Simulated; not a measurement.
# SbLa, PBE: a self-consistent calculation at fixed positions

Program: an electronic-structure code (development build), plane waves with its own PAW datasets. The cell is a known structure type with other elements put in, then strained and with its atoms displaced. It was generated, and needn't be a real material.

## Input

Lengths are in Å, energies in eV and positions fractional. Keys for the starting density, mixing and convergence are left out.

```yaml
crystal:
  lattice:
    - [-0.011922, 3.205427, 3.272472]
    - [3.195689, 0.028949, 3.231601]
    - [3.212334, 3.181202, 0.012303]
  atoms:
    - { symbol: Sb, position: [0.006427, 0.993502, 0.996049] }
    - { symbol: La, position: [0.498643, 0.502112, 0.50686] }
kpoints:
  mp_grid: { grid: [5, 5, 5], shift: [0.0, 0.5, 0.5] }
magnetization:
  spin_polarized: false
scf:
  occupations: { method: fermi_dirac }
  lower_state_search: "off"
hamiltonian:
  pseudopotentials: { kind: paw }
  xc: pbe
basis:
  ecutwfc: 420
```

## Result

- Free energy: -12737.0937 eV per cell, -6368.5468 eV per atom (its zero depends on the PAW datasets)
- Energy extrapolated to zero smearing: -12737.0887 eV per cell
- Valence electrons: 26
- k-points at the start of the run: 63
- Spin: not polarised

Electrons near each atom are the smooth valence density's integral over a sphere (radii in Å: Sb 1.40, La 1.40). The spheres may overlap, only waves up to 11 Å⁻¹ are summed, and the values aren't ionic charges.

| Atom | Electrons |
|---|---|
| Sb 1 | 13.29 |
| La 2 | 8.20 |

Long-wave Fourier components of the smooth valence density, as its integral over the cell times exp(-iG·r), in electrons:

| h k l | d, Å | Re | Im |
|---|---|---|---|
| 1 0 0 | 3.737 | 5.05 | -0.47 |
| 1 1 1 | 3.719 | 5.06 | 0.53 |
| 0 0 1 | 3.700 | 5.06 | 0.50 |
| 0 1 0 | 3.675 | 5.05 | 0.50 |
| 1 1 0 | 3.245 | 14.0 | -0.02 |
| 0 1 1 | 3.210 | 13.8 | 0.38 |
| 1 0 1 | 3.179 | 13.7 | -0.29 |
| 1 0 -1 | 2.292 | 9.03 | -0.33 |
| 2 1 1 | 2.290 | 9.01 | -0.19 |
| 1 2 1 | 2.272 | 8.91 | 0.31 |
| 1 1 2 | 2.260 | 8.82 | 0.14 |
| 1 -1 0 | 2.257 | 8.80 | -0.49 |
| 0 1 -1 | 2.252 | 8.80 | 0.17 |
| 2 1 0 | 1.965 | 4.28 | -0.23 |

This state isn't known to be the ground state.
